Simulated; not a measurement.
# Ta2I4O2, r2SCAN: a self-consistent calculation at fixed positions

Program: an electronic-structure code (development build), plane waves with its own PAW datasets. The cell is strained, with displaced atoms. It was generated, and needn't be a real material.

## Input

Lengths are in Å, energies in eV and positions fractional. Keys for the starting density, mixing and convergence are left out.

```yaml
crystal:
  lattice:
    - [0.007026, 3.88067, -0.01635]
    - [7.659768, -1.926417, 0.01849]
    - [1.968446, 0.034072, -7.268655]
  atoms:
    - { symbol: Ta, position: [0.955877, 0.985946, 0.697788] }
    - { symbol: Ta, position: [0.040047, 0.015337, 0.29179] }
    - { symbol: I, position: [0.125941, 0.254384, 0.933399] }
    - { symbol: I, position: [0.849512, 0.738727, 0.071687] }
    - { symbol: I, position: [0.165971, 0.295991, 0.404311] }
    - { symbol: I, position: [0.829471, 0.684832, 0.590017] }
    - { symbol: O, position: [0.492276, 0.982433, 0.708574] }
    - { symbol: O, position: [0.5348, 0.017912, 0.283273] }
kpoints:
  mp_grid: { grid: [5, 3, 3], shift: [0.0, 0.5, 0.0] }
magnetization:
  spin_polarized: false
scf:
  occupations: { method: fermi_dirac, width: 0.0336 }
  lower_state_search: "off"
hamiltonian:
  pseudopotentials: { kind: paw }
  xc: r2scan
basis:
  ecutwfc: 500
```

## Result

- Free energy: -51143.6608 eV per cell, -6392.9576 eV per atom (its zero depends on the PAW datasets)
- Energy extrapolated to zero smearing: -51143.6608 eV per cell
- Valence electrons: 106
- k-points at the start of the run: 23
- Spin: not polarised

Electrons near each atom are the smooth valence density's integral over a sphere (radii in Å: Ta 1.40, I 1.40, O 0.95). The spheres may overlap, only waves up to 11 Å⁻¹ are summed, and the values aren't ionic charges.

| Atom | Electrons |
|---|---|
| Ta 1 | 11.57 |
| Ta 2 | 11.50 |
| I 3 | 15.14 |
| I 4 | 15.12 |
| I 5 | 15.26 |
| I 6 | 15.18 |
| O 7 | 5.83 |
| O 8 | 5.80 |

Long-wave Fourier components of the smooth valence density, as the integral over the cell of the density times exp(-iG·r), in electrons:

| h k l | d, Å | Re | Im |
|---|---|---|---|
| 0 1 0 | 7.399 | 22.0 | -0.73 |
| 0 0 1 | 7.271 | -6.88 | -1.19 |
| 0 1 1 | 6.029 | -7.61 | -0.82 |
| 0 1 -1 | 4.620 | 3.78 | 0.64 |
| 1 0 0 | 3.755 | 32.7 | 2.43 |
| 1 -1 0 | 3.752 | 38.7 | 1.42 |
| 0 2 1 | 3.711 | -11.0 | 2.35 |
| 0 2 0 | 3.700 | -16.3 | -3.41 |
| 0 1 2 | 3.662 | 14.0 | 0.32 |
| 0 0 2 | 3.636 | 2.77 | -1.45 |
| 1 0 1 | 3.442 | -4.21 | 0.03 |
| 1 -1 -1 | 3.416 | -0.13 | 2.66 |
| 1 -1 1 | 3.259 | 1.25 | -0.08 |
| 1 0 -1 | 3.240 | 7.58 | 0.44 |

This state isn't known to be the ground state.
